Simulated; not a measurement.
# MnNi, PBE with spin-orbit coupling: a self-consistent calculation at fixed positions

Program: an electronic-structure code (development build), plane waves with its own PAW datasets. The cell is a known structure type with other elements put in, at an estimated volume, with no exact symmetry. It was generated, and needn't be a real material.

## Input

Lengths are in Å, energies in eV and positions fractional. Keys for the starting density, mixing and convergence are left out.

```yaml
crystal:
  lattice:
    - [2.59825009, -0.05177699, 0.05571687]
    - [-1.2386128, 2.20415612, -0.08949477]
    - [-0.08218048, 0.06697588, 4.03982505]
  atoms:
    - { symbol: Mn, position: [0.329386392, 0.621546964, 0.236552685], spin: 3.66, spin_axis: [0.0, 0.0, 1.0] }
    - { symbol: Ni, position: [0.635081628, 0.32980799, 0.751768713], spin: 1.63, spin_axis: [0.86603, 0.0, -0.5] }
kpoints:
  mp_grid: { grid: [8, 8, 5], shift: [0.5, 0.0, 0.5] }
magnetization:
  noncollinear: true
  spin_orbit: true
scf:
  occupations: { method: gaussian, width: 0.0661 }
hamiltonian:
  pseudopotentials: { kind: paw_fr }
  xc: pbe
basis:
  ecutwfc: 420
```

## Result

The moments were held by a constraint that the input above leaves out: spin_locking {"lock_directions": true}.

- Free energy: -9738.7176 eV per cell, -4869.3588 eV per atom (its zero depends on the PAW datasets)
- Energy extrapolated to zero smearing: -9738.7145 eV per cell
- Valence electrons: 33
- k-points at the start of the run: 320
- Spin: spinor wavefunctions
- Total spin moment of the cell: about (0.0, 0.0, 0.8) μB

Electrons near each atom are the smooth valence density's integral over a sphere (radii in Å: Mn 1.40, Ni 1.38). The spheres may overlap, only waves up to 11 Å⁻¹ are summed, and the values aren't ionic charges. The spin moments are the program's own, under a smooth weight round each atom that overlaps its neighbours', so an atom can show some of a neighbour's spin and they needn't add up to the total.

| Atom | Electrons | Spin moment (x, y, z), μB |
|---|---|---|
| Mn 1 | 14.90 | 0.00, 0.00, 0.78 |
| Ni 2 | 18.00 | 0.00, 0.00, 0.02 |

Long-wave Fourier components of the smooth valence density, as the integral over the cell of the density times exp(-iG·r), in electrons:

| h k l | d, Å | Re | Im |
|---|---|---|---|
| 0 0 1 | 4.041 | 1.20 | 3.22 |
| 1 0 0 | 2.240 | -11.5 | 1.28 |
| 1 -1 0 | 2.225 | -6.00 | -2.72 |
| 0 1 0 | 2.180 | -11.2 | -4.21 |
| 0 0 2 | 2.021 | -17.9 | -1.03 |
| 1 0 -1 | 1.964 | 13.7 | 2.86 |
| 1 -1 1 | 1.955 | 16.4 | -1.11 |
| 1 0 1 | 1.954 | -14.4 | -3.76 |
| 1 -1 -1 | 1.944 | -16.7 | 2.07 |
| 0 1 -1 | 1.928 | -14.3 | 0.05 |
| 0 1 1 | 1.909 | 13.1 | 0.57 |
| 1 0 -2 | 1.504 | 8.53 | -1.67 |
| 1 -1 2 | 1.501 | 5.02 | 2.57 |
| 1 0 2 | 1.496 | 6.68 | -1.06 |
